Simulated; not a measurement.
# K2OsCl6, r2SCAN with spin-orbit coupling: a self-consistent calculation at fixed positions

Program: an electronic-structure code (development build), plane waves with its own PAW datasets. The cell is strained, with displaced atoms. It was generated, and needn't be a real material.

## Input

Lengths are in Å, energies in eV and positions fractional. Keys for the starting density, mixing and convergence are left out.

```yaml
crystal:
  lattice:
    - [0.088681, 4.819689, 4.84071]
    - [4.831265, 0.152885, 4.776506]
    - [4.987883, 4.912103, -0.003732]
  atoms:
    - { symbol: K, position: [0.244217, 0.28324, 0.230002] }
    - { symbol: K, position: [0.758427, 0.733788, 0.734888] }
    - { symbol: Os, position: [0.997257, 0.014197, 0.990351] }
    - { symbol: Cl, position: [0.770764, 0.246774, 0.235436] }
    - { symbol: Cl, position: [0.242809, 0.772125, 0.215322] }
    - { symbol: Cl, position: [0.247079, 0.747369, 0.762798] }
    - { symbol: Cl, position: [0.77743, 0.2459, 0.732674] }
    - { symbol: Cl, position: [0.221279, 0.25489, 0.765966] }
    - { symbol: Cl, position: [0.780909, 0.744183, 0.241912] }
kpoints:
  mp_grid: { grid: [3, 4, 3], shift: [0.0, 0.0, 0.0] }
magnetization:
  noncollinear: true
  spin_orbit: true
scf:
  occupations: { method: fermi_dirac, width: 0.0392 }
hamiltonian:
  pseudopotentials: { kind: paw_fr }
  xc: r2scan
basis:
  ecutwfc: 500
```

## Result

- Free energy: -20968.1607 eV per cell, -2329.7956 eV per atom (its zero depends on the PAW datasets)
- Energy extrapolated to zero smearing: -20968.1545 eV per cell
- Valence electrons: 76
- k-points at the start of the run: 19
- Spin: spinor wavefunctions, with every site's spin moment under 0.01 μB

Electrons near each atom are the smooth valence density's integral over a sphere (radii in Å: K 1.40, Os 1.40, Cl 1.28). The spheres may overlap, only waves up to 11 Å⁻¹ are summed, and the values aren't ionic charges.

| Atom | Electrons |
|---|---|
| K 1 | 7.81 |
| K 2 | 7.80 |
| Os 3 | 15.02 |
| Cl 4 | 6.28 |
| Cl 5 | 6.34 |
| Cl 6 | 6.26 |
| Cl 7 | 6.30 |
| Cl 8 | 6.35 |
| Cl 9 | 6.29 |

Long-wave Fourier components of the smooth valence density, as the integral over the cell of the density times exp(-iG·r), in electrons:

| h k l | d, Å | Re | Im |
|---|---|---|---|
| 0 0 1 | 5.662 | 16.0 | 0.91 |
| 1 1 1 | 5.658 | 16.7 | -0.03 |
| 1 0 0 | 5.521 | 18.0 | 0.07 |
| 0 1 0 | 5.423 | 11.3 | -1.05 |
| 0 1 1 | 4.860 | 9.60 | -0.48 |
| 1 1 0 | 4.810 | 9.62 | -1.71 |
| 1 0 1 | 4.785 | 9.69 | -2.36 |
| 1 1 2 | 3.500 | 13.2 | 0.36 |
| 1 0 -1 | 3.444 | 13.1 | -3.26 |
| 2 1 1 | 3.415 | 13.3 | 0.24 |
| 1 2 1 | 3.394 | 12.4 | -0.86 |
| 0 1 -1 | 3.370 | 12.6 | -1.64 |
| 1 -1 0 | 3.326 | 12.4 | 2.13 |
| 0 1 2 | 2.974 | 10.4 | 0.46 |

A later search on this cell and these settings reached a state 27 meV per atom lower, so the state above isn't the ground state.
